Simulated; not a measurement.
# Li4Cl4O8, PBE: a self-consistent calculation at fixed positions

Program: an electronic-structure code (development build), plane waves with its own PAW datasets. The cell is strained, with displaced atoms. It was generated, and needn't be a real material.

## Input

Lengths are in Å, energies in eV and positions fractional. Keys for the starting density, mixing and convergence are left out.

```yaml
crystal:
  lattice:
    - [4.8331, 0.007431, -0.001478]
    - [0.007431, 4.818943, -0.004572]
    - [-0.003223, -0.009971, 10.525999]
  atoms:
    - { symbol: Li, position: [0.257373, 0.733133, 0.249154] }
    - { symbol: Li, position: [0.756385, 0.254807, 0.750233] }
    - { symbol: Li, position: [0.749487, 0.243886, 0.260368] }
    - { symbol: Li, position: [0.232109, 0.764647, 0.753226] }
    - { symbol: Cl, position: [0.730581, 0.757413, 0.069573] }
    - { symbol: Cl, position: [0.718269, 0.744123, 0.566366] }
    - { symbol: Cl, position: [0.248844, 0.262921, 0.429487] }
    - { symbol: Cl, position: [0.261733, 0.239888, 0.941281] }
    - { symbol: O, position: [0.542436, 0.541157, 0.153765] }
    - { symbol: O, position: [0.959474, 0.527314, 0.664466] }
    - { symbol: O, position: [0.954293, 0.926009, 0.153116] }
    - { symbol: O, position: [0.557204, 0.924394, 0.646047] }
    - { symbol: O, position: [0.06079, 0.439562, 0.340466] }
    - { symbol: O, position: [0.451139, 0.421057, 0.845385] }
    - { symbol: O, position: [0.440992, 0.058335, 0.336474] }
    - { symbol: O, position: [0.081003, 0.078023, 0.847189] }
kpoints:
  mp_grid: { grid: [4, 4, 2], shift: [0.0, 0.0, 0.5] }
magnetization:
  spin_polarized: false
scf:
  occupations: { method: fermi_dirac }
  lower_state_search: "off"
hamiltonian:
  pseudopotentials: { kind: paw }
  xc: pbe
basis:
  ecutwfc: 420
```

## Result

- Free energy: -9666.8702 eV per cell, -604.1794 eV per atom (its zero depends on the PAW datasets)
- Energy extrapolated to zero smearing: -9666.8700 eV per cell
- Valence electrons: 88
- k-points at the start of the run: 16
- Spin: not polarised

Electrons near each atom are the smooth valence density's integral over a sphere (radii in Å: Li 1.40, Cl 1.28, O 0.95). The spheres may overlap, only waves up to 11 Å⁻¹ are summed, and the values aren't ionic charges.

| Atom | Electrons |
|---|---|
| Li 1 | 3.48 |
| Li 2 | 3.43 |
| Li 3 | 3.33 |
| Li 4 | 3.21 |
| Cl 5 | 7.01 |
| Cl 6 | 7.32 |
| Cl 7 | 7.13 |
| Cl 8 | 7.33 |
| O 9 | 5.68 |
| O 10 | 5.52 |
| O 11 | 5.71 |
| O 12 | 5.98 |
| O 13 | 5.80 |
| O 14 | 5.72 |
| O 15 | 5.67 |
| O 16 | 5.85 |

Long-wave Fourier components of the smooth valence density, as its integral over the cell times exp(-iG·r), in electrons:

| h k l | d, Å | Re | Im |
|---|---|---|---|
| 0 0 1 | 10.526 | 0.67 | -0.81 |
| 0 0 2 | 5.263 | -11.7 | -0.26 |
| 1 0 0 | 4.833 | -1.99 | -2.13 |
| 0 1 0 | 4.819 | -1.06 | -1.87 |
| 1 0 -1 | 4.393 | 0.38 | -1.27 |
| 1 0 1 | 4.391 | -0.34 | -0.32 |
| 0 1 -1 | 4.385 | -0.23 | -0.35 |
| 0 1 1 | 4.378 | 1.78 | -0.87 |
| 1 0 -2 | 3.561 | -25.2 | -0.04 |
| 1 0 2 | 3.559 | 21.5 | 1.46 |
| 0 1 -2 | 3.558 | -24.2 | 0.54 |
| 0 1 2 | 3.551 | 26.6 | 1.15 |
| 0 0 3 | 3.509 | 0.96 | 0.65 |
| 1 1 0 | 3.418 | -12.6 | -1.41 |

This state isn't known to be the ground state.
